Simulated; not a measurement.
# S3CsPb, PBE: a self-consistent calculation at fixed positions

Program: an electronic-structure code (development build), plane waves with its own PAW datasets. The cell is a known structure type with other elements put in, at an estimated volume. It was generated, and needn't be a real material.

## Input

Lengths are in Å, energies in eV and positions fractional. Keys for the starting density, mixing and convergence are left out.

```yaml
crystal:
  lattice:
    - [5.345154, 0.0, 0.0]
    - [0.0, 5.345154, 0.0]
    - [0.0, 0.0, 5.345154]
  atoms:
    - { symbol: S, position: [0.0, 0.5, 0.5] }
    - { symbol: S, position: [0.5, 0.0, 0.5] }
    - { symbol: S, position: [0.5, 0.5, 0.0] }
    - { symbol: Cs, position: [0.0, 0.0, 0.0] }
    - { symbol: Pb, position: [0.5, 0.5, 0.5] }
kpoints:
  mp_grid: { grid: [4, 4, 4], shift: [0.0, 0.0, 0.0] }
magnetization:
  spin_polarized: false
scf:
  occupations: { method: fermi_dirac }
  lower_state_search: "off"
hamiltonian:
  pseudopotentials: { kind: paw }
  xc: pbe
basis:
  ecutwfc: 420
```

## Result

- Free energy: -20284.1219 eV per cell, -4056.8244 eV per atom (its zero depends on the PAW datasets)
- Energy extrapolated to zero smearing: -20283.9906 eV per cell
- Valence electrons: 41
- k-points at the start of the run: 10
- Spin: not polarised

Electrons near each atom are the smooth valence density's integral over a sphere (radii in Å: S 1.32, Cs 1.40, Pb 1.40). The spheres may overlap, only waves up to 11 Å⁻¹ are summed, and the values aren't ionic charges.

| Atom | Electrons |
|---|---|
| S 1 | 5.12 |
| S 2 | 5.12 |
| S 3 | 5.12 |
| Cs 4 | 6.69 |
| Pb 5 | 11.97 |

Long-wave Fourier components of the smooth valence density, as its integral over the cell times exp(-iG·r), in electrons:

| h k l | d, Å | Re | Im |
|---|---|---|---|
| 0 0 1 | 5.345 | -9.53 | 0.00 |
| 0 1 0 | 5.345 | -9.53 | 0.00 |
| 1 0 0 | 5.345 | -9.53 | 0.00 |
| 0 1 1 | 3.780 | 9.75 | 0.00 |
| 0 1 -1 | 3.780 | 9.75 | 0.00 |
| 1 0 1 | 3.780 | 9.75 | 0.00 |
| 1 0 -1 | 3.780 | 9.75 | 0.00 |
| 1 1 0 | 3.780 | 9.75 | 0.00 |
| 1 -1 0 | 3.780 | 9.75 | 0.00 |
| 1 1 1 | 3.086 | 3.68 | 0.00 |
| 1 1 -1 | 3.086 | 3.68 | 0.00 |
| 1 -1 1 | 3.086 | 3.68 | 0.00 |
| 1 -1 -1 | 3.086 | 3.68 | 0.00 |
| 0 0 2 | 2.673 | 15.0 | 0.00 |

This state isn't known to be the ground state.
